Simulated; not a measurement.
# Cs2Sm2Mn2Se6, PBE: a self-consistent calculation at fixed positions

Program: an electronic-structure code (development build), plane waves with its own PAW datasets. The cell is disordered. It was generated, and needn't be a real material.

## Input

Lengths are in Å, energies in eV and positions fractional. Keys for the starting density, mixing and convergence are left out.

```yaml
crystal:
  lattice:
    - [5.80452, -0.400131, -5.126928]
    - [-0.855955, 8.189321, 0.138324]
    - [2.026645, -0.206667, 6.612316]
  atoms:
    - { symbol: Cs, position: [0.822956, 0.417308, 0.983398] }
    - { symbol: Cs, position: [0.719793, 0.124016, 0.423597] }
    - { symbol: Sm, position: [0.888269, 0.690611, 0.496303] }
    - { symbol: Sm, position: [0.908223, 0.912678, 0.053946] }
    - { symbol: Mn, position: [0.298875, 0.001328, 0.500977] }
    - { symbol: Mn, position: [0.256021, 0.342421, 0.581729] }
    - { symbol: Se, position: [0.14153, 0.02599, 0.791757] }
    - { symbol: Se, position: [0.227203, 0.236914, 0.136133] }
    - { symbol: Se, position: [0.404918, 0.481232, 0.007294] }
    - { symbol: Se, position: [0.187581, 0.707, 0.976646] }
    - { symbol: Se, position: [0.488555, 0.738615, 0.490295] }
    - { symbol: Se, position: [0.466956, 0.904189, 0.918103] }
kpoints:
  mp_grid: { grid: [3, 3, 3], shift: [0.5, 0.0, 0.0] }
magnetization:
  spin_polarized: false
scf:
  occupations: { method: fermi_dirac }
  lower_state_search: "off"
hamiltonian:
  pseudopotentials: { kind: paw }
  xc: pbe
basis:
  ecutwfc: 420
```

## Result

- Free energy: -68429.7708 eV per cell, -5702.4809 eV per atom (its zero depends on the PAW datasets)
- Energy extrapolated to zero smearing: -68428.6160 eV per cell
- Valence electrons: 176
- k-points at the start of the run: 14
- Spin: not polarised

Electrons near each atom are the smooth valence density's integral over a sphere (radii in Å: Cs 1.40, Sm 1.40, Mn 1.40, Se 1.40). The spheres may overlap, only waves up to 11 Å⁻¹ are summed, and the values aren't ionic charges.

| Atom | Electrons |
|---|---|
| Cs 1 | 6.69 |
| Cs 2 | 6.70 |
| Sm 3 | 13.63 |
| Sm 4 | 13.65 |
| Mn 5 | 13.91 |
| Mn 6 | 13.79 |
| Se 7 | 14.91 |
| Se 8 | 14.85 |
| Se 9 | 14.82 |
| Se 10 | 14.89 |
| Se 11 | 14.79 |
| Se 12 | 14.87 |

Long-wave Fourier components of the smooth valence density, as its integral over the cell times exp(-iG·r), in electrons:

| h k l | d, Å | Re | Im |
|---|---|---|---|
| 0 1 0 | 8.102 | 20.8 | 18.8 |
| 1 0 0 | 6.962 | -5.26 | -49.6 |
| 0 0 1 | 6.267 | 14.7 | 10.3 |
| 1 0 -1 | 6.113 | -6.37 | -11.1 |
| 1 -1 0 | 5.802 | 24.5 | -1.67 |
| 0 1 -1 | 5.252 | 3.77 | -8.90 |
| 1 -1 -1 | 4.983 | -6.30 | 12.2 |
| 1 1 0 | 4.878 | -9.38 | -9.89 |
| 1 1 -1 | 4.783 | 14.6 | 12.8 |
| 0 1 1 | 4.707 | -10.1 | 8.47 |
| 0 2 0 | 4.051 | -0.71 | 12.8 |
| 1 0 1 | 3.910 | 18.5 | -10.7 |
| 1 -2 0 | 3.800 | -8.55 | 11.7 |
| 2 0 -1 | 3.798 | -2.17 | -8.34 |

This state isn't known to be the ground state.
